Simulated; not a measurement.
# RhGa2Mo, a composed functional: a self-consistent calculation at fixed positions

Program: an electronic-structure code (development build), plane waves with its own PAW datasets. The cell is a known structure type with other elements put in, then strained and with its atoms displaced. It was generated, and needn't be a real material.

## Input

Lengths are in Å, energies in eV and positions fractional. Keys for the starting density, mixing and convergence are left out.

```yaml
crystal:
  lattice:
    - [-0.067755, 3.017266, 3.065266]
    - [3.000933, -0.059334, 3.056845]
    - [3.020352, 3.028263, -0.078753]
  atoms:
    - { symbol: Rh, position: [0.987373, 0.997042, 0.004595] }
    - { symbol: Ga, position: [0.24336, 0.250436, 0.25034] }
    - { symbol: Ga, position: [0.739658, 0.754736, 0.757903] }
    - { symbol: Mo, position: [0.514857, 0.500529, 0.490547] }
kpoints:
  mp_grid: { grid: [3, 3, 3], shift: [0, 0, 0] }
magnetization:
  spin_polarized: false
scf:
  occupations: { method: fermi_dirac }
hamiltonian:
  pseudopotentials: { kind: paw }
  xc:
    exchange: pbe
    correlation: pbe
    exx: { coeff: 0.398, omega: 0.113 }
basis:
  ecutwfc: 420
```

## Result

The hybrid ran on the mesh above. Its free energy and density were then corrected to a 5×5×5 mesh, by adding the change that a PBE run showed between the two meshes.

- Free energy: -18933.4879 eV per cell, -4733.3720 eV per atom (its zero depends on the PAW datasets)
- Valence electrons: 57
- k-points at the start of the run: 14
- Spin: not polarised

Electrons near each atom are the smooth valence density's integral over a sphere (radii in Å: Rh 1.40, Ga 1.40, Mo 1.40). The spheres may overlap, only waves up to 11 Å⁻¹ are summed, and the values aren't ionic charges.

| Atom | Electrons |
|---|---|
| Rh 1 | 16.51 |
| Ga 2 | 12.39 |
| Ga 3 | 12.40 |
| Mo 4 | 12.76 |

Long-wave Fourier components of the smooth valence density, as its integral over the cell times exp(-iG·r), in electrons:

| h k l | d, Å | Re | Im |
|---|---|---|---|
| 0 0 1 | 3.580 | 3.65 | -0.93 |
| 1 0 0 | 3.565 | 2.95 | 1.84 |
| 0 1 0 | 3.551 | 3.47 | 0.26 |
| 1 1 1 | 3.461 | 2.66 | 1.17 |
| 1 1 0 | 3.099 | 0.46 | -0.40 |
| 1 0 1 | 3.051 | 0.41 | -0.23 |
| 0 1 1 | 3.043 | 0.44 | 1.12 |
| 1 0 -1 | 2.203 | 27.6 | 1.24 |
| 0 1 -1 | 2.200 | 27.6 | 0.19 |
| 1 -1 0 | 2.173 | 27.2 | 1.04 |
| 2 1 1 | 2.150 | 26.8 | 1.41 |
| 1 2 1 | 2.141 | 26.7 | 0.38 |
| 1 1 2 | 2.138 | 26.8 | 0.19 |
| 1 1 -1 | 1.887 | 1.89 | 1.34 |

This state isn't known to be the ground state.
